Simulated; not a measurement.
# YOCl, PBE: a self-consistent calculation at fixed positions

Program: an electronic-structure code (development build), plane waves with its own PAW datasets. The system is an isolated atom, molecule or cluster in a periodic box.

## Input

Lengths are in Å, energies in eV and positions fractional. Keys for the starting density, mixing and convergence are left out.

```yaml
crystal:
  lattice:
    - [16.15368, 0.0, 0.0]
    - [0.0, 16.15368, 0.0]
    - [0.0, 0.0, 16.15368]
  atoms:
    - { symbol: "Y", position: [0.5, 0.5, 0.5] }
    - { symbol: O, position: [0.5, 0.5, 0.646749046] }
    - { symbol: Cl, position: [0.5, 0.5, 0.321832179] }
kpoints:
  mp_grid: { grid: [1, 1, 1], shift: [0.0, 0.0, 0.0] }
magnetization:
  spin_polarized: false
scf:
  occupations: { method: gaussian, width: 0.1197 }
  lower_state_search: "off"
hamiltonian:
  pseudopotentials: { kind: paw }
  xc: pbe
basis:
  ecutwfc: 420
```

## Result

- Free energy: -5493.6485 eV per cell, -1831.2162 eV per atom (its zero depends on the PAW datasets)
- Energy extrapolated to zero smearing: -5493.6485 eV per cell
- Valence electrons: 24
- k-points at the start of the run: 1
- Spin: not polarised

Electrons near each atom are the smooth valence density's integral over a sphere (radii in Å: Y 1.40, O 0.95, Cl 1.28). The spheres may overlap, only waves up to 11 Å⁻¹ are summed, and the values aren't ionic charges.

| Atom | Electrons |
|---|---|
| Y 1 | 8.65 |
| O 2 | 5.34 |
| Cl 3 | 6.12 |

Long-wave Fourier components of the smooth valence density, as its integral over the cell times exp(-iG·r), in electrons:

| h k l | d, Å | Re | Im |
|---|---|---|---|
| 0 0 1 | 16.154 | -16.7 | -1.24 |
| 0 1 0 | 16.154 | -23.5 | 0.00 |
| 1 0 0 | 16.154 | -23.5 | 0.00 |
| 0 1 1 | 11.422 | 16.3 | 1.15 |
| 0 1 -1 | 11.422 | 16.3 | -1.15 |
| 1 0 1 | 11.422 | 16.3 | 1.15 |
| 1 0 -1 | 11.422 | 16.3 | -1.15 |
| 1 1 0 | 11.422 | 22.9 | 0.00 |
| 1 -1 0 | 11.422 | 22.9 | 0.00 |
| 1 1 1 | 9.326 | -16.0 | -1.07 |
| 1 1 -1 | 9.326 | -16.0 | 1.07 |
| 1 -1 1 | 9.326 | -16.0 | -1.07 |
| 1 -1 -1 | 9.326 | -16.0 | 1.07 |
| 0 0 2 | 8.077 | 2.79 | -0.83 |

This state isn't known to be the ground state.
